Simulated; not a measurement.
# K2F6Co, PBE0: a self-consistent calculation at fixed positions

Program: an electronic-structure code (development build), plane waves with its own PAW datasets. The cell is a known structure type with other elements put in, at an estimated volume. It was generated, and needn't be a real material.

## Input

Lengths are in Å, energies in eV and positions fractional. Keys for the starting density, mixing and convergence are left out.

```yaml
crystal:
  lattice:
    - [0.0, 4.349622, 4.349622]
    - [4.349622, 0.0, 4.349622]
    - [4.349622, 4.349622, 0.0]
  atoms:
    - { symbol: K, position: [0.25, 0.25, 0.25] }
    - { symbol: K, position: [0.75, 0.75, 0.75] }
    - { symbol: F, position: [0.805, 0.195, 0.195] }
    - { symbol: F, position: [0.195, 0.805, 0.195] }
    - { symbol: F, position: [0.195, 0.805, 0.805] }
    - { symbol: F, position: [0.805, 0.195, 0.805] }
    - { symbol: F, position: [0.195, 0.195, 0.805] }
    - { symbol: F, position: [0.805, 0.805, 0.195] }
    - { symbol: Co, position: [0.0, 0.0, 0.0] }
kpoints:
  mp_grid: { grid: [2, 2, 2], shift: [0, 0, 0] }
magnetization:
  spin_polarized: false
scf:
  occupations: { method: fermi_dirac }
hamiltonian:
  pseudopotentials: { kind: paw }
  xc: pbe0
basis:
  ecutwfc: 420
```

## Result

The hybrid ran on the mesh above. Its free energy and density were then corrected to a 4×4×4 mesh, by adding the change that a PBE run showed between the two meshes.

- Free energy: -13053.5465 eV per cell, -1450.3941 eV per atom (its zero depends on the PAW datasets)
- Valence electrons: 77
- k-points at the start of the run: 3
- Spin: not polarised

Electrons near each atom are the smooth valence density's integral over a sphere (radii in Å: K 1.40, F 0.96, Co 1.39). The spheres may overlap, only waves up to 11 Å⁻¹ are summed, and the values aren't ionic charges.

| Atom | Electrons |
|---|---|
| K 1 | 7.79 |
| K 2 | 7.79 |
| F 3 | 6.79 |
| F 4 | 6.79 |
| F 5 | 6.79 |
| F 6 | 6.79 |
| F 7 | 6.79 |
| F 8 | 6.79 |
| Co 9 | 20.80 |

Long-wave Fourier components of the smooth valence density, as its integral over the cell times exp(-iG·r), in electrons:

| h k l | d, Å | Re | Im |
|---|---|---|---|
| 0 0 1 | 5.022 | 27.9 | 0.00 |
| 0 1 0 | 5.022 | 27.9 | 0.00 |
| 1 0 0 | 5.022 | 27.9 | 0.00 |
| 1 1 1 | 5.022 | 27.9 | 0.00 |
| 0 1 1 | 4.350 | 16.7 | 0.00 |
| 1 0 1 | 4.350 | 16.7 | 0.00 |
| 1 1 0 | 4.350 | 16.7 | 0.00 |
| 0 1 -1 | 3.076 | 16.6 | 0.00 |
| 1 0 -1 | 3.076 | 16.6 | 0.00 |
| 1 1 2 | 3.076 | 16.6 | 0.00 |
| 1 2 1 | 3.076 | 16.6 | 0.00 |
| 1 -1 0 | 3.076 | 16.6 | 0.00 |
| 2 1 1 | 3.076 | 16.6 | 0.00 |
| 0 1 2 | 2.623 | 9.50 | 0.00 |

This state isn't known to be the ground state.
